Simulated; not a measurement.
# CrCl2, a composed functional: a self-consistent calculation at fixed positions

Program: an electronic-structure code (development build), plane waves with its own PAW datasets. The cell is a known structure type with other elements put in, at an estimated volume. It was generated, and needn't be a real material.

## Input

Lengths are in Å, energies in eV and positions fractional. Keys for the starting density, mixing and convergence are left out.

```yaml
crystal:
  lattice:
    - [1.03849333, -3.4581966, 0.0]
    - [0.0, 1.88502383, -3.07966126]
    - [6.27716167, 0.0, 0.0]
  atoms:
    - { symbol: Cr, position: [0.0, 0.0, 0.0] }
    - { symbol: Cl, position: [0.5, 0.75, 0.75] }
    - { symbol: Cl, position: [0.5, 0.25, 0.25] }
kpoints:
  mp_grid: { grid: [4, 4, 2], shift: [0, 0, 0] }
magnetization:
  spin_polarized: false
scf:
  occupations: { method: fermi_dirac, width: 0.0229 }
hamiltonian:
  pseudopotentials: { kind: paw }
  xc:
    exchange: hjs_pbesol
    correlation: pbesol
    exx: { coeff: 0.214, omega: 0.285 }
basis:
  ecutwfc: 420
```

## Result

The hybrid ran on the mesh above. Its free energy and density were then corrected to a 6×6×3 mesh, by adding the change that a PBEsol run showed between the two meshes.

- Free energy: -5488.1673 eV per cell, -1829.3891 eV per atom (its zero depends on the PAW datasets)
- Valence electrons: 28
- k-points at the start of the run: 14
- Spin: not polarised

Electrons near each atom are the smooth valence density's integral over a sphere (radii in Å: Cr 1.40, Cl 1.28). The spheres may overlap, only waves up to 11 Å⁻¹ are summed, and the values aren't ionic charges.

| Atom | Electrons |
|---|---|
| Cr 1 | 12.88 |
| Cl 2 | 6.21 |
| Cl 3 | 6.21 |

Long-wave Fourier components of the smooth valence density, as the integral over the cell of the density times exp(-iG·r), in electrons:

| h k l | d, Å | Re | Im |
|---|---|---|---|
| 0 0 1 | 5.921 | 12.3 | 0.00 |
| 1 0 1 | 3.080 | 9.39 | 0.00 |
| 1 -1 0 | 3.080 | 9.39 | 0.00 |
| 0 1 0 | 3.080 | 9.39 | 0.00 |
| 0 0 2 | 2.960 | 2.47 | 0.00 |
| 1 0 0 | 2.950 | 2.40 | 0.00 |
| 1 -1 1 | 2.950 | 2.40 | 0.00 |
| 0 1 1 | 2.950 | 2.40 | 0.00 |
| 1 0 2 | 2.557 | 13.6 | 0.00 |
| 1 -1 -1 | 2.557 | 13.6 | 0.00 |
| 0 1 -1 | 2.557 | 13.6 | 0.00 |
| 0 1 2 | 2.347 | 7.78 | 0.00 |
| 1 0 -1 | 2.347 | 7.78 | 0.00 |
| 1 -1 2 | 2.347 | 7.78 | 0.00 |

A later search on this cell and these settings reached a state 73 meV per atom lower, so the state above isn't the ground state. Spin polarisation was switched off, and a magnetic state may lie much lower.
